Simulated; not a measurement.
# Pb3Ho, PBE: a self-consistent calculation at fixed positions

Program: an electronic-structure code (development build), plane waves with its own PAW datasets. The cell matches entry 1538903 of the Crystallography Open Database, at 1.048 times its volume per atom.

## Input

Lengths are in Å, energies in eV and positions fractional. Keys for the starting density, mixing and convergence are left out.

```yaml
crystal:
  lattice:
    - [4.876028, 0.0, 0.0]
    - [0.0, 4.876028, 0.0]
    - [0.0, 0.0, 4.876028]
  atoms:
    - { symbol: Pb, position: [0.0, 0.5, 0.5] }
    - { symbol: Pb, position: [0.5, 0.0, 0.5] }
    - { symbol: Pb, position: [0.5, 0.5, 0.0] }
    - { symbol: Ho, position: [0.0, 0.0, 0.0] }
kpoints:
  mp_grid: { grid: [4, 4, 4], shift: [0.5, 0.5, 0.5] }
magnetization:
  spin_polarized: false
scf:
  occupations: { method: fermi_dirac }
  lower_state_search: "off"
hamiltonian:
  pseudopotentials: { kind: paw }
  xc: pbe
basis:
  ecutwfc: 420
```

## Result

- Free energy: -47037.8324 eV per cell, -11759.4581 eV per atom (its zero depends on the PAW datasets)
- Energy extrapolated to zero smearing: -47037.4895 eV per cell
- Valence electrons: 63
- k-points at the start of the run: 4
- Spin: not polarised

Electrons near each atom are the smooth valence density's integral over a sphere (radii in Å: Pb 1.40, Ho 1.40). The spheres may overlap, only waves up to 11 Å⁻¹ are summed, and the values aren't ionic charges.

| Atom | Electrons |
|---|---|
| Pb 1 | 12.04 |
| Pb 2 | 12.04 |
| Pb 3 | 12.04 |
| Ho 4 | 18.91 |

Long-wave Fourier components of the smooth valence density, as its integral over the cell times exp(-iG·r), in electrons:

| h k l | d, Å | Re | Im |
|---|---|---|---|
| 0 0 1 | 4.876 | 6.53 | 0.00 |
| 0 1 0 | 4.876 | 6.53 | 0.00 |
| 1 0 0 | 4.876 | 6.53 | 0.00 |
| 0 1 1 | 3.448 | 6.21 | 0.00 |
| 0 1 -1 | 3.448 | 6.21 | 0.00 |
| 1 0 1 | 3.448 | 6.21 | 0.00 |
| 1 0 -1 | 3.448 | 6.21 | 0.00 |
| 1 1 0 | 3.448 | 6.21 | 0.00 |
| 1 -1 0 | 3.448 | 6.21 | 0.00 |
| 1 1 1 | 2.815 | 33.9 | 0.00 |
| 1 1 -1 | 2.815 | 33.9 | 0.00 |
| 1 -1 1 | 2.815 | 33.9 | 0.00 |
| 1 -1 -1 | 2.815 | 33.9 | 0.00 |
| 0 0 2 | 2.438 | 29.0 | 0.00 |

This state isn't known to be the ground state.
